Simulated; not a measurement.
# O2NaCu, PBE +U with spin-orbit coupling: a self-consistent calculation at fixed positions

Program: an electronic-structure code (development build), plane waves with its own PAW datasets. The cell is strained, with displaced atoms. It was generated, and needn't be a real material.

## Input

Lengths are in Å, energies in eV and positions fractional. Keys for the starting density, mixing and convergence are left out.

```yaml
crystal:
  lattice:
    - [2.716453, -0.009092, 0.012196]
    - [1.340514, 5.188848, 0.014606]
    - [1.370974, -0.03262, 3.142986]
  atoms:
    - { symbol: O, position: [0.467131, 0.229564, 0.908475] }
    - { symbol: O, position: [0.579323, 0.771104, 0.090209] }
    - { symbol: Na, position: [0.020354, 0.499252, 0.493435] }
    - { symbol: Cu, position: [0.00121, 0.00676, 0.003684], spin: 1, spin_axis: [0.3998, -0.00951, 0.91655] }
kpoints:
  mp_grid: { grid: [7, 4, 6], shift: [0.0, 0.0, 0.5] }
magnetization:
  noncollinear: true
  spin_orbit: true
scf:
  occupations: { method: fermi_dirac }
hamiltonian:
  pseudopotentials: { kind: paw_fr }
  xc: pbe
  hubbard:
    projectors: all-electron-ortho-atomic
    sites: [{ species: Cu, l: d, u_eff: 5.35 }]
basis:
  ecutwfc: 420
```

## Result

- Free energy: -9244.2980 eV per cell, -2311.0745 eV per atom (its zero depends on the PAW datasets)
- Energy extrapolated to zero smearing: -9244.2971 eV per cell
- Valence electrons: 40
- k-points at the start of the run: 168
- Spin: spinor wavefunctions, with every site's spin moment under 0.01 μB

Electrons near each atom are the smooth valence density's integral over a sphere (radii in Å: O 0.95, Na 1.40, Cu 1.40). The spheres may overlap, only waves up to 11 Å⁻¹ are summed, and the values aren't ionic charges.

| Atom | Electrons |
|---|---|
| O 1 | 5.68 |
| O 2 | 5.64 |
| Na 3 | 8.51 |
| Cu 4 | 19.94 |

Eigenvalues of the Hubbard occupation matrices (spin and orbital together):

- Cu 4 3d: 0.65 0.65 0.98 0.98 1.00 1.00 1.00 1.00 1.00 1.00

Long-wave Fourier components of the smooth valence density, as its integral over the cell times exp(-iG·r), in electrons:

| h k l | d, Å | Re | Im |
|---|---|---|---|
| 0 1 0 | 5.193 | 10.6 | -0.76 |
| 0 0 1 | 3.137 | 15.6 | -0.58 |
| 0 1 -1 | 2.694 | 16.5 | -0.48 |
| 0 1 1 | 2.676 | 25.1 | -0.60 |
| 0 2 0 | 2.597 | 11.8 | -1.05 |
| 1 0 1 | 2.436 | 2.39 | 0.76 |
| 1 1 1 | 2.426 | 12.4 | -0.49 |
| 1 0 0 | 2.419 | 11.9 | 0.16 |
| 1 1 0 | 2.415 | 3.46 | 0.62 |
| 1 -1 1 | 2.036 | 21.4 | -0.99 |
| 1 -1 0 | 2.022 | 7.49 | 0.90 |
| 1 2 1 | 2.018 | 8.32 | -1.25 |
| 1 2 0 | 2.016 | 21.7 | -2.45 |
| 0 2 -1 | 2.007 | 0.32 | -0.48 |

This state isn't known to be the ground state.
